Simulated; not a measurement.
# Mg2Sn4Si, r2SCAN: a self-consistent calculation at fixed positions

Program: an electronic-structure code (development build), plane waves with its own PAW datasets. The cell is a crystal's, with a point defect. It was generated, and needn't be a real material.

## Input

Lengths are in Å, energies in eV and positions fractional. Keys for the starting density, mixing and convergence are left out.

```yaml
crystal:
  lattice:
    - [4.994437, 0.033967, 0.019593]
    - [-2.467802, 4.179692, -0.006557]
    - [0.031499, 0.006015, 7.87639]
  atoms:
    - { symbol: Mg, position: [0.965683, 0.017961, 0.248102] }
    - { symbol: Mg, position: [0.016772, 0.983998, 0.750565] }
    - { symbol: Sn, position: [0.32093, 0.671879, 0.446973] }
    - { symbol: Sn, position: [0.639824, 0.327555, 0.952239] }
    - { symbol: Sn, position: [0.351317, 0.685288, 0.057195] }
    - { symbol: Sn, position: [0.671921, 0.330443, 0.557263] }
    - { symbol: Si, position: [0.245178, 0.681075, 0.751032] }
kpoints:
  mp_grid: { grid: [4, 4, 3], shift: [0.0, 0.5, 0.0] }
magnetization:
  spin_polarized: false
scf:
  occupations: { method: fermi_dirac }
  lower_state_search: "off"
hamiltonian:
  pseudopotentials: { kind: paw }
  xc: r2scan
basis:
  ecutwfc: 500
```

## Result

- Free energy: -28643.0604 eV per cell, -4091.8658 eV per atom (its zero depends on the PAW datasets)
- Energy extrapolated to zero smearing: -28643.0109 eV per cell
- Valence electrons: 80
- k-points at the start of the run: 24
- Spin: not polarised

Electrons near each atom are the smooth valence density's integral over a sphere (radii in Å: Mg 1.40, Sn 1.40, Si 1.40). The spheres may overlap, only waves up to 11 Å⁻¹ are summed, and the values aren't ionic charges.

| Atom | Electrons |
|---|---|
| Mg 1 | 8.73 |
| Mg 2 | 9.05 |
| Sn 3 | 12.41 |
| Sn 4 | 12.27 |
| Sn 5 | 12.41 |
| Sn 6 | 12.26 |
| Si 7 | 3.59 |

Long-wave Fourier components of the smooth valence density, as its integral over the cell times exp(-iG·r), in electrons:

| h k l | d, Å | Re | Im |
|---|---|---|---|
| 0 0 1 | 7.876 | 0.30 | 2.96 |
| 1 0 0 | 4.318 | -6.28 | -2.00 |
| 1 -1 0 | 4.266 | -7.51 | 0.82 |
| 0 1 0 | 4.196 | -3.69 | 2.33 |
| 0 0 2 | 3.938 | 13.3 | -1.44 |
| 1 0 1 | 3.798 | -9.43 | 0.30 |
| 1 0 -1 | 3.774 | 3.51 | -0.11 |
| 1 -1 1 | 3.760 | 16.8 | -1.21 |
| 1 -1 -1 | 3.742 | -12.1 | 0.30 |
| 0 1 1 | 3.706 | 8.94 | -0.83 |
| 0 1 -1 | 3.701 | -7.14 | 0.85 |
| 1 0 2 | 2.921 | -25.6 | 0.68 |
| 1 -1 2 | 2.902 | -24.5 | -1.23 |
| 1 0 -2 | 2.899 | -28.4 | -0.30 |

This state isn't known to be the ground state.
